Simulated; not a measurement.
# ZnGa2Se4, r2SCAN: a self-consistent calculation at fixed positions

Program: an electronic-structure code (development build), plane waves with its own PAW datasets. The cell is a known structure type with other elements put in, then strained and with its atoms displaced. It was generated, and needn't be a real material.

## Input

Lengths are in Å, energies in eV and positions fractional. Keys for the starting density, mixing and convergence are left out.

```yaml
crystal:
  lattice:
    - [0.225104, 5.718809, -0.113006]
    - [5.609946, 0.225104, 0.071065]
    - [2.847145, 3.083874, -5.708793]
  atoms:
    - { symbol: Zn, position: [0.962217, 0.03482, 0.003838] }
    - { symbol: Ga, position: [0.761257, 0.23821, 0.488819] }
    - { symbol: Se, position: [0.422041, 0.418753, 0.6835] }
    - { symbol: Se, position: [0.590743, 0.13741, 0.275219] }
    - { symbol: Se, position: [0.87377, 0.931859, 0.693366] }
    - { symbol: Se, position: [0.148895, 0.630809, 0.248574] }
    - { symbol: Ga, position: [0.465384, 0.507164, 0.007669] }
kpoints:
  mp_grid: { grid: [4, 4, 3], shift: [0.5, 0.0, 0.0] }
magnetization:
  spin_polarized: false
scf:
  occupations: { method: fermi_dirac }
  lower_state_search: "off"
hamiltonian:
  pseudopotentials: { kind: paw }
  xc: r2scan
basis:
  ecutwfc: 500
```

## Result

- Free energy: -32821.4061 eV per cell, -4688.7723 eV per atom (its zero depends on the PAW datasets)
- Energy extrapolated to zero smearing: -32821.4061 eV per cell
- Valence electrons: 102
- k-points at the start of the run: 24
- Spin: not polarised

Electrons near each atom are the smooth valence density's integral over a sphere (radii in Å: Zn 1.40, Ga 1.40, Se 1.40). The spheres may overlap, only waves up to 11 Å⁻¹ are summed, and the values aren't ionic charges.

| Atom | Electrons |
|---|---|
| Zn 1 | 11.00 |
| Ga 2 | 12.68 |
| Se 3 | 15.08 |
| Se 4 | 15.15 |
| Se 5 | 15.31 |
| Se 6 | 15.19 |
| Ga 7 | 12.10 |

Long-wave Fourier components of the smooth valence density, as its integral over the cell times exp(-iG·r), in electrons:

| h k l | d, Å | Re | Im |
|---|---|---|---|
| 0 0 1 | 5.683 | -2.31 | -3.43 |
| 1 0 1 | 5.182 | -4.48 | -11.6 |
| 0 1 0 | 5.075 | -0.09 | -14.1 |
| 1 0 0 | 5.015 | -5.93 | 10.7 |
| 0 1 1 | 4.966 | -3.01 | 13.2 |
| 1 1 1 | 4.164 | 9.40 | -0.19 |
| 1 -1 0 | 3.843 | 7.84 | 10.3 |
| 1 1 2 | 3.374 | 31.1 | -43.6 |
| 1 1 0 | 3.344 | 38.7 | 45.6 |
| 1 -1 1 | 3.254 | 14.1 | 46.9 |
| 1 0 2 | 3.217 | 1.00 | 9.53 |
| 0 1 -1 | 3.178 | -2.14 | 8.36 |
| 1 -1 -1 | 3.117 | 24.1 | -37.6 |
| 0 1 2 | 3.098 | 2.49 | -6.80 |

This state isn't known to be the ground state.
